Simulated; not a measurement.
# Er4Ni4, PBE: a self-consistent calculation at fixed positions

Program: an electronic-structure code (development build), plane waves with its own PAW datasets. The cell is strained, with displaced atoms. It was generated, and needn't be a real material.

## Input

Lengths are in Å, energies in eV and positions fractional. Keys for the starting density, mixing and convergence are left out.

```yaml
crystal:
  lattice:
    - [7.232948, -0.002226, -0.047336]
    - [-0.001312, 4.258236, 0.059334]
    - [-0.036636, 0.077912, 5.464602]
  atoms:
    - { symbol: Er, position: [0.186598, 0.255153, 0.126553] }
    - { symbol: Er, position: [0.317157, 0.755971, 0.624486] }
    - { symbol: Er, position: [0.675067, 0.258493, 0.367753] }
    - { symbol: Er, position: [0.813944, 0.738297, 0.878942] }
    - { symbol: Ni, position: [0.031451, 0.251884, 0.613187] }
    - { symbol: Ni, position: [0.44645, 0.749006, 0.11293] }
    - { symbol: Ni, position: [0.531884, 0.258987, 0.878368] }
    - { symbol: Ni, position: [0.966324, 0.752171, 0.37887] }
kpoints:
  mp_grid: { grid: [3, 4, 4], shift: [0.0, 0.5, 0.0] }
magnetization:
  spin_polarized: false
scf:
  occupations: { method: fermi_dirac }
  lower_state_search: "off"
hamiltonian:
  pseudopotentials: { kind: paw }
  xc: pbe
basis:
  ecutwfc: 420
```

## Result

- Free energy: -71705.7102 eV per cell, -8963.2138 eV per atom (its zero depends on the PAW datasets)
- Energy extrapolated to zero smearing: -71704.5177 eV per cell
- Valence electrons: 160
- k-points at the start of the run: 24
- Spin: not polarised

Electrons near each atom are the smooth valence density's integral over a sphere (radii in Å: Er 1.40, Ni 1.38). The spheres may overlap, only waves up to 11 Å⁻¹ are summed, and the values aren't ionic charges.

| Atom | Electrons |
|---|---|
| Er 1 | 20.00 |
| Er 2 | 19.99 |
| Er 3 | 19.98 |
| Er 4 | 19.96 |
| Ni 5 | 17.54 |
| Ni 6 | 17.58 |
| Ni 7 | 17.57 |
| Ni 8 | 17.55 |

Long-wave Fourier components of the smooth valence density, as its integral over the cell times exp(-iG·r), in electrons:

| h k l | d, Å | Re | Im |
|---|---|---|---|
| 1 0 0 | 7.232 | -1.11 | -2.47 |
| 0 0 1 | 5.463 | 0.77 | -1.05 |
| 1 0 -1 | 4.387 | -23.7 | 0.31 |
| 1 0 1 | 4.332 | -25.9 | -1.38 |
| 0 1 0 | 4.257 | -3.08 | 0.00 |
| 1 -1 0 | 3.669 | -0.80 | -3.23 |
| 1 1 0 | 3.668 | 1.64 | -0.79 |
| 2 0 0 | 3.616 | 9.43 | 2.92 |
| 0 1 1 | 3.405 | -7.51 | 0.68 |
| 0 1 -1 | 3.313 | 3.88 | 0.97 |
| 1 -1 -1 | 3.091 | 28.9 | -0.37 |
| 1 1 1 | 3.070 | -25.7 | -0.46 |
| 2 0 -1 | 3.034 | 11.4 | 1.87 |
| 1 1 -1 | 3.021 | -30.2 | 1.58 |

This state isn't known to be the ground state.
